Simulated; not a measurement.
# Cs2Cl6Pb, r2SCAN: a self-consistent calculation at fixed positions

Program: an electronic-structure code (development build), plane waves with its own PAW datasets. The cell is a known structure type with other elements put in, at an estimated volume. It was generated, and needn't be a real material.

## Input

Lengths are in Å, energies in eV and positions fractional. Keys for the starting density, mixing and convergence are left out.

```yaml
crystal:
  lattice:
    - [0.0, 5.215476, 5.215476]
    - [5.215476, 0.0, 5.215476]
    - [5.215476, 5.215476, 0.0]
  atoms:
    - { symbol: Cs, position: [0.25, 0.25, 0.25] }
    - { symbol: Cs, position: [0.75, 0.75, 0.75] }
    - { symbol: Cl, position: [0.76, 0.24, 0.24] }
    - { symbol: Cl, position: [0.24, 0.76, 0.24] }
    - { symbol: Cl, position: [0.24, 0.76, 0.76] }
    - { symbol: Cl, position: [0.76, 0.24, 0.76] }
    - { symbol: Cl, position: [0.24, 0.24, 0.76] }
    - { symbol: Cl, position: [0.76, 0.76, 0.24] }
    - { symbol: Pb, position: [0.0, 0.0, 0.0] }
kpoints:
  mp_grid: { grid: [3, 3, 3], shift: [0.0, 0.0, 0.0] }
magnetization:
  spin_polarized: false
scf:
  occupations: { method: fermi_dirac }
  lower_state_search: "off"
hamiltonian:
  pseudopotentials: { kind: paw }
  xc: r2scan
basis:
  ecutwfc: 500
```

## Result

- Free energy: -29808.2597 eV per cell, -3312.0289 eV per atom (its zero depends on the PAW datasets)
- Energy extrapolated to zero smearing: -29808.2597 eV per cell
- Valence electrons: 74
- k-points at the start of the run: 4
- Spin: not polarised

Electrons near each atom are the smooth valence density's integral over a sphere (radii in Å: Cs 1.40, Cl 1.28, Pb 1.40). The spheres may overlap, only waves up to 11 Å⁻¹ are summed, and the values aren't ionic charges.

| Atom | Electrons |
|---|---|
| Cs 1 | 6.68 |
| Cs 2 | 6.68 |
| Cl 3 | 6.22 |
| Cl 4 | 6.22 |
| Cl 5 | 6.22 |
| Cl 6 | 6.22 |
| Cl 7 | 6.22 |
| Cl 8 | 6.22 |
| Pb 9 | 12.01 |

Long-wave Fourier components of the smooth valence density, as its integral over the cell times exp(-iG·r), in electrons:

| h k l | d, Å | Re | Im |
|---|---|---|---|
| 0 1 0 | 6.022 | 13.7 | 0.00 |
| 1 0 0 | 6.022 | 13.7 | 0.00 |
| 1 1 1 | 6.022 | 13.7 | 0.00 |
| 0 0 1 | 6.022 | 13.7 | 0.00 |
| 0 1 1 | 5.215 | 10.2 | 0.00 |
| 1 0 1 | 5.215 | 10.2 | 0.00 |
| 1 1 0 | 5.215 | 10.2 | 0.00 |
| 1 -1 0 | 3.688 | 8.35 | 0.00 |
| 1 2 1 | 3.688 | 8.35 | 0.00 |
| 2 1 1 | 3.688 | 8.35 | 0.00 |
| 0 1 -1 | 3.688 | 8.35 | 0.00 |
| 1 0 -1 | 3.688 | 8.35 | 0.00 |
| 1 1 2 | 3.688 | 8.35 | 0.00 |
| 1 -1 1 | 3.145 | 7.25 | 0.00 |

This state isn't known to be the ground state.
